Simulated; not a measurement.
# Al4Sr4O2, r2SCAN: a self-consistent calculation at fixed positions

Program: an electronic-structure code (development build), plane waves with its own PAW datasets. The cell is a known structure type with other elements put in, at an estimated volume. It was generated, and needn't be a real material.

## Input

Lengths are in Å, energies in eV and positions fractional. Keys for the starting density, mixing and convergence are left out.

```yaml
crystal:
  lattice:
    - [0.0, 0.0, 5.662829]
    - [6.482762, 0.0, 0.0]
    - [3.241381, 5.665191, -2.831415]
  atoms:
    - { symbol: Al, position: [0.84922, 0.29914, 0.69844] }
    - { symbol: Al, position: [0.15078, 0.70086, 0.30156] }
    - { symbol: Al, position: [0.65078, 0.99758, 0.30156] }
    - { symbol: Al, position: [0.34922, 0.00242, 0.69844] }
    - { symbol: Sr, position: [0.59013, 0.58214, 0.18026] }
    - { symbol: Sr, position: [0.40987, 0.41786, 0.81974] }
    - { symbol: Sr, position: [0.90987, 0.7624, 0.81974] }
    - { symbol: Sr, position: [0.09013, 0.2376, 0.18026] }
    - { symbol: O, position: [0.25, 0.5, 0.0] }
    - { symbol: O, position: [0.75, 0.5, 0.0] }
kpoints:
  mp_grid: { grid: [4, 3, 3], shift: [0.5, 0.0, 0.0] }
magnetization:
  spin_polarized: false
scf:
  occupations: { method: cold, width: 0.1859 }
  lower_state_search: "off"
hamiltonian:
  pseudopotentials: { kind: paw }
  xc: r2scan
basis:
  ecutwfc: 500
```

## Result

- Free energy: -17515.7455 eV per cell, -1751.5746 eV per atom (its zero depends on the PAW datasets)
- Energy extrapolated to zero smearing: -17515.7562 eV per cell
- Valence electrons: 64
- k-points at the start of the run: 12
- Spin: not polarised

Electrons near each atom are the smooth valence density's integral over a sphere (radii in Å: Al 1.40, Sr 1.40, O 0.95). The spheres may overlap, only waves up to 11 Å⁻¹ are summed, and the values aren't ionic charges.

| Atom | Electrons |
|---|---|
| Al 1 | 1.84 |
| Al 2 | 1.84 |
| Al 3 | 1.84 |
| Al 4 | 1.84 |
| Sr 5 | 8.60 |
| Sr 6 | 8.60 |
| Sr 7 | 8.60 |
| Sr 8 | 8.60 |
| O 9 | 5.95 |
| O 10 | 5.95 |

Long-wave Fourier components of the smooth valence density, as its integral over the cell times exp(-iG·r), in electrons:

| h k l | d, Å | Re | Im |
|---|---|---|---|
| 0 0 1 | 5.665 | 21.9 | 0.00 |
| 0 1 0 | 5.627 | -20.8 | 0.00 |
| 0 1 1 | 5.627 | -20.8 | 0.00 |
| 1 1 1 | 3.407 | -14.9 | 0.00 |
| 1 1 -1 | 3.407 | 14.9 | 0.00 |
| 1 -1 0 | 3.407 | 14.9 | 0.00 |
| 1 -1 -2 | 3.407 | -14.9 | 0.00 |
| 0 1 2 | 3.263 | -9.85 | 0.00 |
| 0 1 -1 | 3.263 | -9.85 | 0.00 |
| 0 2 1 | 3.241 | -2.42 | 0.00 |
| 0 0 2 | 2.833 | -3.10 | 0.00 |
| 2 0 -1 | 2.831 | 9.74 | 0.00 |
| 0 2 0 | 2.813 | 5.00 | 0.00 |
| 0 2 2 | 2.813 | 5.00 | 0.00 |

This state isn't known to be the ground state.
